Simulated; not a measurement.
# AgO2Fe, a composed functional: a self-consistent calculation at fixed positions

Program: an electronic-structure code (development build), plane waves with its own PAW datasets. The cell is strained, with displaced atoms. It was generated, and needn't be a real material.

## Input

Lengths are in Å, energies in eV and positions fractional. Keys for the starting density, mixing and convergence are left out.

```yaml
crystal:
  lattice:
    - [2.960346, 0.001111, 0.033323]
    - [-1.479211, 2.574131, -0.017252]
    - [-1.411908, 0.856279, 5.978826]
  atoms:
    - { symbol: Ag, position: [0.977975, 0.983474, 0.982551], spin: 0.0 }
    - { symbol: O, position: [0.112981, 0.894119, 0.333824], spin: 0.0 }
    - { symbol: O, position: [0.872522, 0.095079, 0.665576], spin: 0.0 }
    - { symbol: Fe, position: [0.516408, 0.513463, 0.490453], spin: 4.0 }
kpoints:
  mp_grid: { grid: [4, 4, 2], shift: [0, 0, 0] }
magnetization:
  spin_polarized: true
scf:
  occupations: { method: methfessel_paxton, width: 0.0143 }
hamiltonian:
  pseudopotentials: { kind: paw }
  xc: { preset: r2scan0, exx: 0.207 }
basis:
  ecutwfc: 500
```

## Result

The hybrid ran on the mesh above. Its free energy and density were then corrected to a 7×7×3 mesh, by adding the change that an r2SCAN run showed between the two meshes.

- Free energy: -13223.6422 eV per cell, -3305.9106 eV per atom (its zero depends on the PAW datasets)
- Valence electrons: 47
- k-points at the start of the run: 20
- Spin: collinear
- Total spin moment of the cell: about 5.0 μB

Electrons near each atom are the smooth valence density's integral over a sphere (radii in Å: Ag 1.40, O 0.95, Fe 1.40). The spheres may overlap, only waves up to 11 Å⁻¹ are summed, and the values aren't ionic charges. The spin moments are the program's own, from other spheres that don't overlap.

| Atom | Electrons | Spin moment, μB |
|---|---|---|
| Ag 1 | 18.38 | 0.03 |
| O 2 | 5.85 | 0.30 |
| O 3 | 5.87 | 0.28 |
| Fe 4 | 16.10 | 3.99 |

Long-wave Fourier components of the smooth valence density, as its integral over the cell times exp(-iG·r), in electrons:

| h k l | d, Å | Re | Im |
|---|---|---|---|
| 0 0 1 | 5.995 | -3.10 | 0.99 |
| 0 0 2 | 2.997 | 19.0 | 4.07 |
| 0 1 0 | 2.549 | 7.40 | 2.22 |
| 1 0 0 | 2.548 | 6.73 | 2.83 |
| 1 -1 -1 | 2.533 | 6.95 | 0.03 |
| 1 -1 0 | 2.480 | 22.1 | 0.20 |
| 0 1 1 | 2.475 | 21.2 | 2.05 |
| 1 0 -1 | 2.456 | 22.1 | -1.21 |
| 1 0 1 | 2.248 | 11.9 | 1.66 |
| 0 1 -1 | 2.235 | 12.3 | -1.59 |
| 1 -1 -2 | 2.209 | 11.8 | -3.06 |
| 1 -1 1 | 2.108 | -6.00 | 0.85 |
| 0 1 2 | 2.093 | -6.12 | 2.31 |
| 1 0 -2 | 2.071 | -5.73 | 0.94 |

This state isn't known to be the ground state. A hybrid can settle in a wrong state on a partly filled d or f shell, so these values are doubtful.
